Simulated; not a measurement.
# IrCd2F3O6, a composed functional: a self-consistent calculation at fixed positions

Program: an electronic-structure code (development build), plane waves with its own PAW datasets. The cell is a known structure type with other elements put in, at an estimated volume. It was generated, and needn't be a real material.

## Input

Lengths are in Å, energies in eV and positions fractional. Keys for the starting density, mixing and convergence are left out.

```yaml
crystal:
  lattice:
    - [2.659599, 4.594536, 0.0]
    - [2.659599, -4.594536, 0.0]
    - [1.823246, 0.0, -5.022955]
  atoms:
    - { symbol: Ir, position: [0.0, 0.0, 0.0] }
    - { symbol: Cd, position: [0.66744, 0.33256, 0.0] }
    - { symbol: Cd, position: [0.33256, 0.66744, 0.0] }
    - { symbol: F, position: [0.5, 0.5, 0.5] }
    - { symbol: F, position: [0.8322, 0.1678, 0.5] }
    - { symbol: F, position: [0.1678, 0.8322, 0.5] }
    - { symbol: O, position: [0.6362, 0.9292, 0.2153] }
    - { symbol: O, position: [0.0708, 0.3638, 0.7847] }
    - { symbol: O, position: [0.3638, 0.0708, 0.7847] }
    - { symbol: O, position: [0.9292, 0.6362, 0.2153] }
    - { symbol: O, position: [0.7788, 0.7788, 0.7946] }
    - { symbol: O, position: [0.2212, 0.2212, 0.2054] }
kpoints:
  mp_grid: { grid: [4, 4, 4], shift: [0.5, 0.5, 0.0] }
magnetization:
  spin_polarized: false
scf:
  occupations: { method: gaussian, width: 0.125 }
  lower_state_search: "off"
hamiltonian:
  pseudopotentials: { kind: paw }
  xc: { exchange: rpw86, correlation: lyp }
basis:
  ecutwfc: 420
```

## Result

- Free energy: -34464.1201 eV per cell, -2872.0100 eV per atom (its zero depends on the PAW datasets)
- Energy extrapolated to zero smearing: -34464.0714 eV per cell
- Valence electrons: 114
- k-points at the start of the run: 22
- Spin: not polarised

Electrons near each atom are the smooth valence density's integral over a sphere (radii in Å: Ir 1.40, Cd 1.40, F 0.96, O 0.95). The spheres may overlap, only waves up to 11 Å⁻¹ are summed, and the values aren't ionic charges.

| Atom | Electrons |
|---|---|
| Ir 1 | 17.39 |
| Cd 2 | 19.03 |
| Cd 3 | 19.03 |
| F 4 | 6.48 |
| F 5 | 6.49 |
| F 6 | 6.49 |
| O 7 | 5.63 |
| O 8 | 5.63 |
| O 9 | 5.63 |
| O 10 | 5.63 |
| O 11 | 5.67 |
| O 12 | 5.67 |

Long-wave Fourier components of the smooth valence density, as its integral over the cell times exp(-iG·r), in electrons:

| h k l | d, Å | Re | Im |
|---|---|---|---|
| 0 0 1 | 5.023 | 35.3 | 0.00 |
| 1 -1 0 | 4.595 | 0.92 | 0.00 |
| 0 1 0 | 4.392 | 0.92 | 0.00 |
| 1 0 0 | 4.392 | 0.92 | 0.00 |
| 0 1 1 | 3.943 | -0.31 | 0.00 |
| 1 0 1 | 3.943 | -0.31 | 0.00 |
| 1 -1 1 | 3.390 | -2.26 | 0.00 |
| 1 -1 -1 | 3.390 | -2.26 | 0.00 |
| 0 1 -1 | 2.903 | -4.42 | 0.00 |
| 1 0 -1 | 2.903 | -4.42 | 0.00 |
| 1 1 1 | 2.623 | 16.1 | 0.00 |
| 1 -2 0 | 2.612 | 16.2 | 0.00 |
| 2 -1 0 | 2.612 | 16.2 | 0.00 |
| 0 1 2 | 2.531 | -6.69 | 0.00 |

This state isn't known to be the ground state.
